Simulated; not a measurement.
# NTh, a composed functional: a self-consistent calculation at fixed positions

Program: an electronic-structure code (development build), plane waves with its own PAW datasets. The cell matches entry 1537672 of the Crystallography Open Database, at 1.034 times its volume per atom.

## Input

Lengths are in Å, energies in eV and positions fractional. Keys for the starting density, mixing and convergence are left out.

```yaml
crystal:
  lattice:
    - [0.0, 2.60805329, 2.60805329]
    - [2.60805329, 0.0, 2.60805329]
    - [2.60805329, 2.60805329, 0.0]
  atoms:
    - { symbol: "N", position: [0.0, 0.0, 0.0] }
    - { symbol: Th, position: [0.5, 0.5, 0.5] }
kpoints:
  mp_grid: { grid: [4, 4, 4], shift: [0, 0, 0] }
magnetization:
  spin_polarized: false
scf:
  occupations: { method: gaussian, width: 0.0423 }
hamiltonian:
  pseudopotentials: { kind: paw }
  xc:
    exchange: pbe
    correlation: pbe
    exx: { coeff: 0.304, omega: 0.105 }
basis:
  ecutwfc: 420
```

## Result

The hybrid ran on the mesh above. Its free energy and density were then corrected to a 6×6×6 mesh, by adding the change that a PBE run showed between the two meshes.

- Free energy: -13623.5684 eV per cell, -6811.7842 eV per atom (its zero depends on the PAW datasets)
- Valence electrons: 17
- k-points at the start of the run: 8
- Spin: not polarised

Electrons near each atom are the smooth valence density's integral over a sphere (radii in Å: N 1.02, Th 1.40). The spheres may overlap, only waves up to 11 Å⁻¹ are summed, and the values aren't ionic charges.

| Atom | Electrons |
|---|---|
| N 1 | 4.84 |
| Th 2 | 8.56 |

Long-wave Fourier components of the smooth valence density, as its integral over the cell times exp(-iG·r), in electrons:

| h k l | d, Å | Re | Im |
|---|---|---|---|
| 0 0 1 | 3.011 | -0.32 | 0.00 |
| 0 1 0 | 3.011 | -0.32 | 0.00 |
| 1 0 0 | 3.011 | -0.32 | 0.00 |
| 1 1 1 | 3.011 | -0.32 | 0.00 |
| 0 1 1 | 2.608 | 5.78 | 0.00 |
| 1 0 1 | 2.608 | 5.78 | 0.00 |
| 1 1 0 | 2.608 | 5.78 | 0.00 |
| 0 1 -1 | 1.844 | 2.29 | 0.00 |
| 1 0 -1 | 1.844 | 2.29 | 0.00 |
| 1 1 2 | 1.844 | 2.29 | 0.00 |
| 1 -1 0 | 1.844 | 2.29 | 0.00 |
| 1 2 1 | 1.844 | 2.29 | 0.00 |
| 2 1 1 | 1.844 | 2.29 | 0.00 |
| 1 1 -1 | 1.573 | 1.15 | 0.00 |

This state isn't known to be the ground state.
